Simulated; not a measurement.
# NiNbF6, r2SCAN: a self-consistent calculation at fixed positions

Program: an electronic-structure code (development build), plane waves with its own PAW datasets. The cell is a known structure type with other elements put in, then strained and with its atoms displaced. It was generated, and needn't be a real material.

## Input

Lengths are in Å, energies in eV and positions fractional. Keys for the starting density, mixing and convergence are left out.

```yaml
crystal:
  lattice:
    - [5.311026, -0.011568, -0.039846]
    - [-2.665531, 4.662637, 0.07338]
    - [-0.028836, -3.049547, 4.640649]
  atoms:
    - { symbol: Ni, position: [0.486617, 0.991289, 0.489994] }
    - { symbol: Nb, position: [0.006888, 0.00468, 0.999443] }
    - { symbol: F, position: [0.362152, 0.514104, 0.250304] }
    - { symbol: F, position: [0.781598, 0.1179, 0.223854] }
    - { symbol: F, position: [0.163163, 0.91917, 0.253657] }
    - { symbol: F, position: [0.654034, 0.518235, 0.752362] }
    - { symbol: F, position: [0.23264, 0.910365, 0.782783] }
    - { symbol: F, position: [0.863783, 0.081405, 0.752483] }
kpoints:
  mp_grid: { grid: [4, 5, 4], shift: [0.0, 0.0, 0.5] }
magnetization:
  spin_polarized: false
scf:
  occupations: { method: fermi_dirac, width: 0.0312 }
  lower_state_search: "off"
hamiltonian:
  pseudopotentials: { kind: paw }
  xc: r2scan
basis:
  ecutwfc: 500
```

## Result

- Free energy: -15271.0050 eV per cell, -1908.8756 eV per atom (its zero depends on the PAW datasets)
- Energy extrapolated to zero smearing: -15270.9877 eV per cell
- Valence electrons: 73
- k-points at the start of the run: 40
- Spin: not polarised

Electrons near each atom are the smooth valence density's integral over a sphere (radii in Å: Ni 1.38, Nb 1.40, F 0.96). The spheres may overlap, only waves up to 11 Å⁻¹ are summed, and the values aren't ionic charges.

| Atom | Electrons |
|---|---|
| Ni 1 | 17.44 |
| Nb 2 | 12.41 |
| F 3 | 6.74 |
| F 4 | 6.80 |
| F 5 | 6.79 |
| F 6 | 6.74 |
| F 7 | 6.83 |
| F 8 | 6.80 |

Long-wave Fourier components of the smooth valence density, as its integral over the cell times exp(-iG·r), in electrons:

| h k l | d, Å | Re | Im |
|---|---|---|---|
| 0 0 1 | 4.675 | -4.07 | -1.04 |
| 1 -1 0 | 4.421 | -3.23 | -0.56 |
| 0 1 -1 | 4.388 | -3.35 | -0.91 |
| 1 0 0 | 4.373 | -4.90 | -1.99 |
| 0 1 0 | 3.921 | 31.2 | 0.95 |
| 1 0 -1 | 3.852 | 30.9 | -0.83 |
| 1 -1 1 | 3.816 | 29.8 | 3.16 |
| 1 -1 -1 | 2.827 | 11.5 | -2.38 |
| 1 0 1 | 2.788 | 12.7 | 2.40 |
| 0 1 -2 | 2.770 | 15.0 | -2.13 |
| 1 -2 1 | 2.684 | 3.71 | 0.69 |
| 1 1 -1 | 2.675 | 9.16 | 2.07 |
| 2 -1 0 | 2.655 | 4.04 | 2.37 |
| 0 1 1 | 2.428 | -6.78 | -1.17 |

This state isn't known to be the ground state.
